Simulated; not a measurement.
# Zr2O2S2, a composed functional: a self-consistent calculation at fixed positions

Program: an electronic-structure code (development build), plane waves with its own PAW datasets. The cell is a known structure type with other elements put in, then strained and with its atoms displaced. It was generated, and needn't be a real material.

## Input

Lengths are in Å, energies in eV and positions fractional. Keys for the starting density, mixing and convergence are left out.

```yaml
crystal:
  lattice:
    - [3.518663, 0.036879, 0.014777]
    - [0.036879, 3.599132, 0.006962]
    - [0.025706, 0.012111, 6.203909]
  atoms:
    - { symbol: Zr, position: [0.981067, 0.532999, 0.214575] }
    - { symbol: Zr, position: [0.483101, 0.037127, 0.782827] }
    - { symbol: O, position: [0.007018, 0.058655, 0.014872] }
    - { symbol: O, position: [0.501677, 0.479052, 0.001728] }
    - { symbol: S, position: [0.982072, 0.492563, 0.649878] }
    - { symbol: S, position: [0.492385, 0.015615, 0.368431] }
kpoints:
  mp_grid: { grid: [5, 5, 3], shift: [0.5, 0.0, 0.0] }
magnetization:
  spin_polarized: false
scf:
  occupations: { method: fermi_dirac, width: 0.083 }
  lower_state_search: "off"
hamiltonian:
  pseudopotentials: { kind: paw }
  xc:
    exchange: { pbe: { weight: 1.0, kappa: 0.99, mu: 0.1453 } }
    correlation: pbesol
basis:
  ecutwfc: 420
```

## Result

- Free energy: -11204.7613 eV per cell, -1867.4602 eV per atom (its zero depends on the PAW datasets)
- Energy extrapolated to zero smearing: -11204.7607 eV per cell
- Valence electrons: 48
- k-points at the start of the run: 38
- Spin: not polarised

Electrons near each atom are the smooth valence density's integral over a sphere (radii in Å: Zr 1.40, O 0.95, S 1.32). The spheres may overlap, only waves up to 11 Å⁻¹ are summed, and the values aren't ionic charges.

| Atom | Electrons |
|---|---|
| Zr 1 | 10.17 |
| Zr 2 | 10.19 |
| O 3 | 5.75 |
| O 4 | 5.75 |
| S 5 | 5.58 |
| S 6 | 5.57 |

Long-wave Fourier components of the smooth valence density, as the integral over the cell of the density times exp(-iG·r), in electrons:

| h k l | d, Å | Re | Im |
|---|---|---|---|
| 0 0 1 | 6.204 | 9.13 | -0.20 |
| 0 1 0 | 3.599 | -0.33 | -3.13 |
| 1 0 0 | 3.518 | -0.05 | 0.14 |
| 0 1 1 | 3.118 | 1.75 | 4.94 |
| 0 1 -1 | 3.108 | -3.02 | -8.92 |
| 0 0 2 | 3.102 | -3.01 | -1.00 |
| 1 0 1 | 3.071 | 1.28 | -8.04 |
| 1 0 -1 | 3.049 | -0.62 | 7.54 |
| 1 1 0 | 2.542 | -5.66 | -0.30 |
| 1 -1 0 | 2.490 | -4.74 | -2.70 |
| 1 1 1 | 2.359 | 7.24 | -1.22 |
| 0 1 2 | 2.354 | 0.61 | 4.24 |
| 0 1 -2 | 2.345 | -0.51 | -7.44 |
| 1 1 -1 | 2.345 | 7.25 | -0.28 |

This state isn't known to be the ground state.
